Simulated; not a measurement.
# S4Hg2CrTa, PBE: a self-consistent calculation at fixed positions

Program: an electronic-structure code (development build), plane waves with its own PAW datasets. The cell is a crystal's, with a point defect. It was generated, and needn't be a real material.

## Input

Lengths are in Å, energies in eV and positions fractional. Keys for the starting density, mixing and convergence are left out.

```yaml
crystal:
  lattice:
    - [-3.74709, 3.732402, 3.69955]
    - [3.741733, -3.710356, 3.672147]
    - [3.726342, 3.689608, -3.677504]
  atoms:
    - { symbol: S, position: [0.37455, 0.359375, 0.357831] }
    - { symbol: S, position: [0.653557, 0.961368, 0.977465] }
    - { symbol: S, position: [0.031884, 0.016937, 0.663026] }
    - { symbol: S, position: [0.008347, 0.635169, 0.984662] }
    - { symbol: Hg, position: [0.999281, 0.496807, 0.463366] }
    - { symbol: Hg, position: [0.513656, 0.995211, 0.478361] }
    - { symbol: Cr, position: [0.492963, 0.50854, 0.998081] }
    - { symbol: Ta, position: [0.99864, 0.999364, 0.970919] }
kpoints:
  mp_grid: { grid: [4, 4, 4], shift: [0.0, 0.5, 0.5] }
magnetization:
  spin_polarized: false
scf:
  occupations: { method: fermi_dirac }
  lower_state_search: "off"
hamiltonian:
  pseudopotentials: { kind: paw }
  xc: pbe
basis:
  ecutwfc: 420
```

## Result

- Free energy: -44542.6267 eV per cell, -5567.8283 eV per atom (its zero depends on the PAW datasets)
- Energy extrapolated to zero smearing: -44542.3932 eV per cell
- Valence electrons: 91
- k-points at the start of the run: 32
- Spin: not polarised

Electrons near each atom are the smooth valence density's integral over a sphere (radii in Å: S 1.32, Hg 1.40, Cr 1.40, Ta 1.40). The spheres may overlap, only waves up to 11 Å⁻¹ are summed, and the values aren't ionic charges.

| Atom | Electrons |
|---|---|
| S 1 | 5.20 |
| S 2 | 5.43 |
| S 3 | 5.54 |
| S 4 | 5.20 |
| Hg 5 | 18.42 |
| Hg 6 | 18.42 |
| Cr 7 | 12.51 |
| Ta 8 | 11.69 |

Long-wave Fourier components of the smooth valence density, as its integral over the cell times exp(-iG·r), in electrons:

| h k l | d, Å | Re | Im |
|---|---|---|---|
| 1 -1 0 | 5.279 | -7.57 | 3.56 |
| 1 0 -1 | 5.250 | 1.99 | -2.51 |
| 0 0 1 | 5.250 | -7.63 | -2.77 |
| 1 0 0 | 5.246 | 1.49 | 0.45 |
| 0 1 0 | 5.242 | 1.25 | 1.39 |
| 0 1 -1 | 5.215 | 1.46 | -2.23 |
| 1 -1 -1 | 3.734 | 39.1 | -6.45 |
| 1 -1 1 | 3.711 | 39.1 | 6.99 |
| 1 1 -1 | 3.686 | 37.3 | -6.40 |
| 2 -1 -1 | 3.049 | -5.78 | -7.16 |
| 2 -1 0 | 3.042 | -5.87 | -10.2 |
| 1 -2 0 | 3.040 | -1.74 | 7.63 |
| 0 1 1 | 3.035 | -4.16 | 10.6 |
| 1 0 -2 | 3.032 | -4.16 | 3.07 |

This state isn't known to be the ground state.
